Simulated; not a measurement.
# NaZnV2F11, BLYP: a self-consistent calculation at fixed positions

Program: an electronic-structure code (development build), plane waves with its own PAW datasets. The cell is a known structure type with other elements put in, at an estimated volume. It was generated, and needn't be a real material.

## Input

Lengths are in Å, energies in eV and positions fractional. Keys for the starting density, mixing and convergence are left out.

```yaml
crystal:
  lattice:
    - [4.50959876, 3.34534739, 0.0]
    - [4.50959876, -3.34534739, 0.0]
    - [3.40425963, 0.0, -6.92446437]
  atoms:
    - { symbol: Na, position: [0.0, 0.0, 0.0] }
    - { symbol: Zn, position: [0.0, 0.0, 0.5] }
    - { symbol: V, position: [0.50534, 0.50534, 0.76385] }
    - { symbol: V, position: [0.49466, 0.49466, 0.23615] }
    - { symbol: F, position: [0.5, 0.5, 0.5] }
    - { symbol: F, position: [0.3293, 0.6707, 0.0] }
    - { symbol: F, position: [0.6707, 0.3293, 0.0] }
    - { symbol: F, position: [0.2472, 0.2472, 0.3502] }
    - { symbol: F, position: [0.7528, 0.7528, 0.6498] }
    - { symbol: F, position: [0.267, 0.267, 0.8911] }
    - { symbol: F, position: [0.733, 0.733, 0.1089] }
    - { symbol: F, position: [0.222, 0.8098, 0.6862] }
    - { symbol: F, position: [0.1902, 0.778, 0.3138] }
    - { symbol: F, position: [0.778, 0.1902, 0.3138] }
    - { symbol: F, position: [0.8098, 0.222, 0.6862] }
kpoints:
  mp_grid: { grid: [4, 4, 3], shift: [0.0, 0.0, 0.5] }
magnetization:
  spin_polarized: false
scf:
  occupations: { method: fermi_dirac }
  lower_state_search: "off"
hamiltonian:
  pseudopotentials: { kind: paw }
  xc: blyp
basis:
  ecutwfc: 420
```

## Result

- Free energy: -19584.0678 eV per cell, -1305.6045 eV per atom (its zero depends on the PAW datasets)
- Energy extrapolated to zero smearing: -19583.8491 eV per cell
- Valence electrons: 124
- k-points at the start of the run: 17
- Spin: not polarised

Electrons near each atom are the smooth valence density's integral over a sphere (radii in Å: Na 1.40, Zn 1.40, V 1.40, F 0.96). The spheres may overlap, only waves up to 11 Å⁻¹ are summed, and the values aren't ionic charges.

| Atom | Electrons |
|---|---|
| Na 1 | 8.45 |
| Zn 2 | 11.47 |
| V 3 | 12.19 |
| V 4 | 12.19 |
| F 5 | 6.67 |
| F 6 | 6.66 |
| F 7 | 6.66 |
| F 8 | 6.68 |
| F 9 | 6.68 |
| F 10 | 6.64 |
| F 11 | 6.64 |
| F 12 | 6.67 |
| F 13 | 6.67 |
| F 14 | 6.67 |
| F 15 | 6.67 |

Long-wave Fourier components of the smooth valence density, as its integral over the cell times exp(-iG·r), in electrons:

| h k l | d, Å | Re | Im |
|---|---|---|---|
| 0 0 1 | 6.925 | -1.89 | 0.00 |
| 0 1 0 | 5.157 | -9.76 | 0.00 |
| 1 0 0 | 5.157 | -9.76 | 0.00 |
| 0 1 1 | 4.838 | -10.0 | 0.00 |
| 1 0 1 | 4.838 | -10.0 | 0.00 |
| 1 1 1 | 4.453 | -2.11 | 0.00 |
| 1 1 0 | 4.047 | 53.7 | 0.00 |
| 0 1 -1 | 3.671 | -4.72 | 0.00 |
| 1 0 -1 | 3.671 | -4.72 | 0.00 |
| 1 1 2 | 3.503 | -3.69 | 0.00 |
| 0 0 2 | 3.462 | -1.36 | 0.00 |
| 1 -1 0 | 3.345 | 35.7 | 0.00 |
| 0 1 2 | 3.342 | 38.3 | 0.00 |
| 1 0 2 | 3.342 | 38.3 | 0.00 |

This state isn't known to be the ground state.
